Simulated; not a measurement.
# HoClO4Bi2, PBE +U: a self-consistent calculation at fixed positions

Program: an electronic-structure code (development build), plane waves with its own PAW datasets. The cell matches entry 1526501 of the Crystallography Open Database, at 0.967 times its volume per atom.

## Input

Lengths are in Å, energies in eV and positions fractional. Keys for the starting density, mixing and convergence are left out.

```yaml
crystal:
  lattice:
    - [3.80635228, 0.0, 0.0]
    - [0.0, 3.80635228, 0.0]
    - [0.0, 0.0, 8.78586757]
  atoms:
    - { symbol: Ho, position: [0.0, 0.0, 0.0] }
    - { symbol: Cl, position: [0.0, 0.0, 0.5] }
    - { symbol: O, position: [0.5, 0.0, 0.847] }
    - { symbol: O, position: [0.0, 0.5, 0.847] }
    - { symbol: O, position: [0.5, 0.0, 0.153] }
    - { symbol: O, position: [0.0, 0.5, 0.153] }
    - { symbol: Bi, position: [0.5, 0.5, 0.7191] }
    - { symbol: Bi, position: [0.5, 0.5, 0.2809] }
kpoints:
  mp_grid: { grid: [5, 5, 2], shift: [0.5, 0.5, 0.0] }
magnetization:
  spin_polarized: true
scf:
  occupations: { method: fermi_dirac }
hamiltonian:
  pseudopotentials: { kind: paw }
  xc: pbe
  hubbard: { projectors: atomic, sites: [{ species: Ho, l: f, u_eff: 3.0 }] }
basis:
  ecutwfc: 420
```

## Result

- Free energy: -39466.9426 eV per cell, -4933.3678 eV per atom (its zero depends on the PAW datasets)
- Energy extrapolated to zero smearing: -39466.9426 eV per cell
- Valence electrons: 82
- k-points at the start of the run: 26 (the crystal's symmetry wasn't imposed)
- Spin: collinear
- Total spin moment of the cell: about 4.0 μB

Electrons near each atom are the smooth valence density's integral over a sphere (radii in Å: Ho 1.40, Cl 1.28, O 0.95, Bi 1.40). The spheres may overlap, only waves up to 11 Å⁻¹ are summed, and the values aren't ionic charges. The spin moments are the program's own, from other spheres that don't overlap.

| Atom | Electrons | Spin moment, μB |
|---|---|---|
| Ho 1 | 18.97 | 3.92 |
| Cl 2 | 6.21 | 0.00 |
| O 3 | 5.73 | 0.01 |
| O 4 | 5.73 | 0.01 |
| O 5 | 5.73 | 0.01 |
| O 6 | 5.73 | 0.01 |
| Bi 7 | 12.79 | 0.00 |
| Bi 8 | 12.79 | 0.00 |

Eigenvalues of the Hubbard occupation matrices (spin up; spin down):

- Ho 1 4f: 1.00 1.00 1.00 1.00 1.00 1.00 1.00; 0.02 0.02 0.02 0.06 1.00 1.00 1.00

Long-wave Fourier components of the smooth valence density, as its integral over the cell times exp(-iG·r), in electrons:

| h k l | d, Å | Re | Im |
|---|---|---|---|
| 0 0 1 | 8.786 | 21.2 | 0.00 |
| 0 0 2 | 4.393 | -5.35 | 0.00 |
| 0 1 0 | 3.806 | 0.87 | 0.00 |
| 1 0 0 | 3.806 | 0.87 | 0.00 |
| 0 1 1 | 3.493 | 14.2 | 0.00 |
| 0 1 -1 | 3.493 | 14.2 | 0.00 |
| 1 0 1 | 3.493 | 14.2 | 0.00 |
| 1 0 -1 | 3.493 | 14.2 | 0.00 |
| 0 0 3 | 2.929 | 1.03 | 0.00 |
| 0 1 2 | 2.877 | 30.2 | 0.00 |
| 0 1 -2 | 2.877 | 30.2 | 0.00 |
| 1 0 2 | 2.877 | 30.2 | 0.00 |
| 1 0 -2 | 2.877 | 30.2 | 0.00 |
| 1 1 0 | 2.692 | 12.5 | 0.00 |

This state isn't known to be the ground state. An open f shell has many self-consistent states, and a run often ends in a higher one.
